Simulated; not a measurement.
# Os8As15, a composed functional: a self-consistent calculation at fixed positions

Program: an electronic-structure code (development build), plane waves with its own PAW datasets. The cell is a crystal's, with a point defect. It was generated, and needn't be a real material.

## Input

Lengths are in Å, energies in eV and positions fractional. Keys for the starting density, mixing and convergence are left out.

```yaml
crystal:
  lattice:
    - [11.012246, -0.0802, 0.119954]
    - [-0.045802, 6.129015, 0.178863]
    - [0.066437, 0.173463, 5.998801]
  atoms:
    - { symbol: Os, position: [0.972482, 0.022614, 0.032197] }
    - { symbol: Os, position: [0.007595, 0.964728, 0.500236] }
    - { symbol: Os, position: [0.497051, 0.028332, 0.042315] }
    - { symbol: Os, position: [0.502726, 0.01371, 0.471057] }
    - { symbol: Os, position: [0.240662, 0.475533, 0.256664] }
    - { symbol: Os, position: [0.247238, 0.485691, 0.791828] }
    - { symbol: Os, position: [0.739199, 0.538497, 0.267799] }
    - { symbol: Os, position: [0.767093, 0.483014, 0.717452] }
    - { symbol: As, position: [0.087447, 0.382659, 0.977303] }
    - { symbol: As, position: [0.078644, 0.367368, 0.507409] }
    - { symbol: As, position: [0.597234, 0.344192, 0.99592] }
    - { symbol: As, position: [0.585433, 0.397029, 0.515769] }
    - { symbol: As, position: [0.398662, 0.609069, 0.99634] }
    - { symbol: As, position: [0.40144, 0.609521, 0.49974] }
    - { symbol: As, position: [0.928117, 0.644799, 0.003677] }
    - { symbol: As, position: [0.905032, 0.64784, 0.514367] }
    - { symbol: As, position: [0.358185, 0.132113, 0.251761] }
    - { symbol: As, position: [0.311287, 0.149461, 0.720727] }
    - { symbol: As, position: [0.832134, 0.126226, 0.245373] }
    - { symbol: As, position: [0.842416, 0.138702, 0.746471] }
    - { symbol: As, position: [0.163541, 0.86216, 0.219544] }
    - { symbol: As, position: [0.659794, 0.864711, 0.235421] }
    - { symbol: As, position: [0.674988, 0.886047, 0.754625] }
kpoints:
  mp_grid: { grid: [2, 3, 3], shift: [0.0, 0.0, 0.0] }
magnetization:
  spin_polarized: false
scf:
  occupations: { method: fermi_dirac }
  lower_state_search: "off"
hamiltonian:
  pseudopotentials: { kind: paw }
  xc: { exchange: slater, correlation: lyp }
basis:
  ecutwfc: 420
```

## Result

- Free energy: -159174.1941 eV per cell, -6920.6171 eV per atom (its zero depends on the PAW datasets)
- Energy extrapolated to zero smearing: -159174.0042 eV per cell
- Valence electrons: 353
- k-points at the start of the run: 10
- Spin: not polarised

Electrons near each atom are the smooth valence density's integral over a sphere (radii in Å: Os 1.40, As 1.40). The spheres may overlap, only waves up to 11 Å⁻¹ are summed, and the values aren't ionic charges.

| Atom | Electrons |
|---|---|
| Os 1 | 15.38 |
| Os 2 | 14.99 |
| Os 3 | 15.51 |
| Os 4 | 15.18 |
| Os 5 | 15.20 |
| Os 6 | 15.55 |
| Os 7 | 15.25 |
| Os 8 | 15.42 |
| As 9 | 14.80 |
| As 10 | 14.27 |
| As 11 | 14.43 |
| As 12 | 14.50 |
| As 13 | 14.44 |
| As 14 | 14.27 |
| As 15 | 14.28 |
| As 16 | 15.01 |
| As 17 | 15.16 |
| As 18 | 14.13 |
| As 19 | 14.65 |
| As 20 | 14.66 |
| As 21 | 14.16 |
| As 22 | 14.82 |
| As 23 | 14.11 |

Long-wave Fourier components of the smooth valence density, as the integral over the cell of the density times exp(-iG·r), in electrons:

| h k l | d, Å | Re | Im |
|---|---|---|---|
| 1 0 0 | 11.009 | -2.40 | 13.2 |
| 0 1 0 | 6.121 | -11.3 | -15.3 |
| 0 0 1 | 5.990 | -0.27 | -17.5 |
| 2 0 0 | 5.505 | 1.16 | 14.3 |
| 1 -1 0 | 5.386 | 7.97 | 11.1 |
| 1 1 0 | 5.314 | -16.5 | 19.4 |
| 1 0 1 | 5.312 | -6.90 | 0.19 |
| 1 0 -1 | 5.212 | 11.3 | -9.24 |
| 0 1 1 | 4.412 | 19.3 | -22.6 |
| 0 1 -1 | 4.162 | -11.5 | 16.0 |
| 2 -1 0 | 4.125 | 43.0 | 6.66 |
| 1 1 1 | 4.103 | 3.25 | 6.98 |
| 2 0 1 | 4.100 | -10.9 | -7.96 |
| 1 -1 -1 | 4.088 | 4.44 | 7.80 |

This state isn't known to be the ground state.
